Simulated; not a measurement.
# MoS2, r2SCAN: a self-consistent calculation at fixed positions

Program: an electronic-structure code (development build), plane waves with its own PAW datasets. The cell matches entry 1535540 of the Crystallography Open Database, at 0.969 times its volume per atom.

## Input

Lengths are in Å, energies in eV and positions fractional. Keys for the starting density, mixing and convergence are left out.

```yaml
crystal:
  lattice:
    - [1.56371627, 0.90280862, 6.04702939]
    - [-1.56371627, 0.90280862, 6.04702939]
    - [0.0, -1.80562714, 6.04702939]
  atoms:
    - { symbol: Mo, position: [0.0, 0.0, 0.0] }
    - { symbol: S, position: [0.25, 0.25, 0.25] }
    - { symbol: S, position: [0.417, 0.417, 0.417] }
kpoints:
  mp_grid: { grid: [7, 7, 7], shift: [0.5, 0.5, 0.5] }
magnetization:
  spin_polarized: false
scf:
  occupations: { method: methfessel_paxton, width: 0.0294 }
  lower_state_search: "off"
hamiltonian:
  pseudopotentials: { kind: paw }
  xc: r2scan
basis:
  ecutwfc: 500
```

## Result

- Free energy: -6782.0379 eV per cell, -2260.6793 eV per atom (its zero depends on the PAW datasets)
- Energy extrapolated to zero smearing: -6782.0379 eV per cell
- Valence electrons: 26
- k-points at the start of the run: 44
- Spin: not polarised

Electrons near each atom are the smooth valence density's integral over a sphere (radii in Å: Mo 1.40, S 1.32). The spheres may overlap, only waves up to 11 Å⁻¹ are summed, and the values aren't ionic charges.

| Atom | Electrons |
|---|---|
| Mo 1 | 13.13 |
| S 2 | 5.60 |
| S 3 | 5.59 |

Long-wave Fourier components of the smooth valence density, as its integral over the cell times exp(-iG·r), in electrons:

| h k l | d, Å | Re | Im |
|---|---|---|---|
| 1 1 1 | 6.047 | 11.8 | 0.00 |
| 2 2 2 | 3.023 | 2.53 | 0.03 |
| 0 0 1 | 2.679 | 4.95 | -3.19 |
| 1 0 0 | 2.679 | 4.95 | -3.19 |
| 0 1 0 | 2.679 | 4.95 | -3.19 |
| 1 0 1 | 2.595 | 5.53 | 1.71 |
| 1 1 0 | 2.595 | 5.53 | 1.71 |
| 0 1 1 | 2.595 | 5.53 | 1.71 |
| 2 1 1 | 2.325 | 6.27 | 1.26 |
| 1 1 2 | 2.325 | 6.27 | 1.26 |
| 1 2 1 | 2.325 | 6.27 | 1.26 |
| 2 1 2 | 2.170 | 5.93 | -1.73 |
| 2 2 1 | 2.170 | 5.93 | -1.73 |
| 1 2 2 | 2.170 | 5.93 | -1.73 |

This state isn't known to be the ground state.
